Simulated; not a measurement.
# Ba2AsP3Mn4, PBE: a self-consistent calculation at fixed positions

Program: an electronic-structure code (development build), plane waves with its own PAW datasets. The cell is a crystal's, with a point defect. It was generated, and needn't be a real material.

## Input

Lengths are in Å, energies in eV and positions fractional. Keys for the starting density, mixing and convergence are left out.

```yaml
crystal:
  lattice:
    - [6.57873, 3.597181, -0.053272]
    - [-2.13195, 3.491594, 0.044106]
    - [-0.082664, 0.038742, 7.371268]
  atoms:
    - { symbol: Ba, position: [0.013146, 0.966492, 0.975297] }
    - { symbol: Ba, position: [0.499673, 0.519884, 0.989273] }
    - { symbol: As, position: [0.173115, 0.568557, 0.232711] }
    - { symbol: P, position: [0.661984, 0.976787, 0.291945] }
    - { symbol: P, position: [0.341344, 0.000719, 0.738276] }
    - { symbol: P, position: [0.823208, 0.493632, 0.758434] }
    - { symbol: Mn, position: [0.194236, 0.463426, 0.618959] }
    - { symbol: Mn, position: [0.695376, 0.089621, 0.580328] }
    - { symbol: Mn, position: [0.32574, 0.982178, 0.414897] }
    - { symbol: Mn, position: [0.864142, 0.463603, 0.35285] }
kpoints:
  mp_grid: { grid: [3, 5, 3], shift: [0.0, 0.5, 0.5] }
magnetization:
  spin_polarized: false
scf:
  occupations: { method: fermi_dirac }
  lower_state_search: "off"
hamiltonian:
  pseudopotentials: { kind: paw }
  xc: pbe
basis:
  ecutwfc: 420
```

## Result

- Free energy: -34615.5000 eV per cell, -3461.5500 eV per atom (its zero depends on the PAW datasets)
- Energy extrapolated to zero smearing: -34615.1688 eV per cell
- Valence electrons: 110
- k-points at the start of the run: 23
- Spin: not polarised

Electrons near each atom are the smooth valence density's integral over a sphere (radii in Å: Ba 1.40, As 1.40, P 1.39, Mn 1.40). The spheres may overlap, only waves up to 11 Å⁻¹ are summed, and the values aren't ionic charges.

| Atom | Electrons |
|---|---|
| Ba 1 | 7.53 |
| Ba 2 | 7.48 |
| As 3 | 14.19 |
| P 4 | 4.57 |
| P 5 | 4.60 |
| P 6 | 4.47 |
| Mn 7 | 14.18 |
| Mn 8 | 14.45 |
| Mn 9 | 14.28 |
| Mn 10 | 14.18 |

Long-wave Fourier components of the smooth valence density, as its integral over the cell times exp(-iG·r), in electrons:

| h k l | d, Å | Re | Im |
|---|---|---|---|
| 1 0 0 | 7.489 | 6.68 | -11.0 |
| 0 0 1 | 7.370 | -26.5 | -9.62 |
| 1 0 -1 | 5.288 | 6.10 | 6.88 |
| 1 0 1 | 5.218 | -2.31 | -6.73 |
| 0 1 0 | 4.086 | -9.35 | -3.59 |
| 2 0 0 | 3.744 | -27.1 | -1.85 |
| 0 0 2 | 3.685 | 0.17 | 0.80 |
| 1 -1 0 | 3.661 | -29.6 | 6.29 |
| 0 1 1 | 3.605 | 2.65 | 18.0 |
| 0 1 -1 | 3.543 | -13.8 | 1.29 |
| 1 1 0 | 3.517 | -8.46 | 8.62 |
| 2 0 -1 | 3.357 | 20.8 | -4.43 |
| 1 0 -2 | 3.324 | -5.62 | 3.76 |
| 2 0 1 | 3.320 | 34.7 | -3.82 |

This state isn't known to be the ground state.
